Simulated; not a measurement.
# In2Si4S8Br2, a composed functional: a self-consistent calculation at fixed positions

Program: an electronic-structure code (development build), plane waves with its own PAW datasets. The cell is a known structure type with other elements put in, at an estimated volume. It was generated, and needn't be a real material.

## Input

Lengths are in Å, energies in eV and positions fractional. Keys for the starting density, mixing and convergence are left out.

```yaml
crystal:
  lattice:
    - [0.0, 3.713166, 0.0]
    - [9.687168, -1.856583, 0.0]
    - [-4.236966, 1.856583, -9.780031]
  atoms:
    - { symbol: In, position: [0.33668, 0.10714, 0.43378] }
    - { symbol: In, position: [0.66332, 0.89286, 0.56622] }
    - { symbol: Si, position: [0.04659, 0.31008, 0.2169] }
    - { symbol: Si, position: [0.95341, 0.68992, 0.7831] }
    - { symbol: Si, position: [0.70494, 0.31292, 0.90304] }
    - { symbol: Si, position: [0.29506, 0.68708, 0.09696] }
    - { symbol: S, position: [0.2123, 0.0764, 0.6518] }
    - { symbol: S, position: [0.7877, 0.9236, 0.3482] }
    - { symbol: S, position: [0.3195, 0.5075, 0.8685] }
    - { symbol: S, position: [0.6805, 0.4925, 0.1315] }
    - { symbol: S, position: [0.1013, 0.1779, 0.9753] }
    - { symbol: S, position: [0.8987, 0.8221, 0.0247] }
    - { symbol: S, position: [0.4634, 0.139, 0.2122] }
    - { symbol: S, position: [0.5366, 0.861, 0.7878] }
    - { symbol: Br, position: [0.89602, 0.32676, 0.53472] }
    - { symbol: Br, position: [0.10398, 0.67324, 0.46528] }
kpoints:
  mp_grid: { grid: [5, 2, 2], shift: [0.5, 0.5, 0.5] }
magnetization:
  spin_polarized: false
scf:
  occupations: { method: fermi_dirac }
  lower_state_search: "off"
hamiltonian:
  pseudopotentials: { kind: paw }
  xc: { exchange: slater, correlation: lda }
basis:
  ecutwfc: 420
```

## Result

- Free energy: -25695.9864 eV per cell, -1605.9992 eV per atom (its zero depends on the PAW datasets)
- Energy extrapolated to zero smearing: -25695.8635 eV per cell
- Valence electrons: 104
- k-points at the start of the run: 10
- Spin: not polarised

Electrons near each atom are the smooth valence density's integral over a sphere (radii in Å: In 1.40, Si 1.40, S 1.32, Br 1.40). The spheres may overlap, only waves up to 11 Å⁻¹ are summed, and the values aren't ionic charges.

| Atom | Electrons |
|---|---|
| In 1 | 11.67 |
| In 2 | 11.67 |
| Si 3 | 2.93 |
| Si 4 | 2.93 |
| Si 5 | 2.89 |
| Si 6 | 2.89 |
| S 7 | 5.39 |
| S 8 | 5.39 |
| S 9 | 5.15 |
| S 10 | 5.15 |
| S 11 | 5.17 |
| S 12 | 5.17 |
| S 13 | 5.21 |
| S 14 | 5.21 |
| Br 15 | 6.08 |
| Br 16 | 6.08 |

Long-wave Fourier components of the smooth valence density, as its integral over the cell times exp(-iG·r), in electrons:

| h k l | d, Å | Re | Im |
|---|---|---|---|
| 0 0 1 | 9.780 | -13.1 | 0.00 |
| 0 1 0 | 8.889 | 18.4 | 0.00 |
| 0 1 -1 | 8.462 | -11.6 | 0.00 |
| 0 1 1 | 5.568 | -25.9 | 0.00 |
| 0 1 -2 | 5.257 | 1.33 | 0.00 |
| 0 0 2 | 4.890 | 17.2 | 0.00 |
| 0 2 -1 | 4.834 | 4.78 | 0.00 |
| 0 2 0 | 4.444 | -0.40 | 0.00 |
| 0 2 -2 | 4.231 | -13.8 | 0.00 |
| 0 1 2 | 3.707 | 6.87 | 0.00 |
| 1 0 0 | 3.627 | -3.25 | 0.00 |
| 1 -1 1 | 3.627 | -3.25 | 0.00 |
| 0 1 -3 | 3.551 | 4.37 | 0.00 |
| 0 2 1 | 3.550 | -11.4 | 0.00 |

This state isn't known to be the ground state.
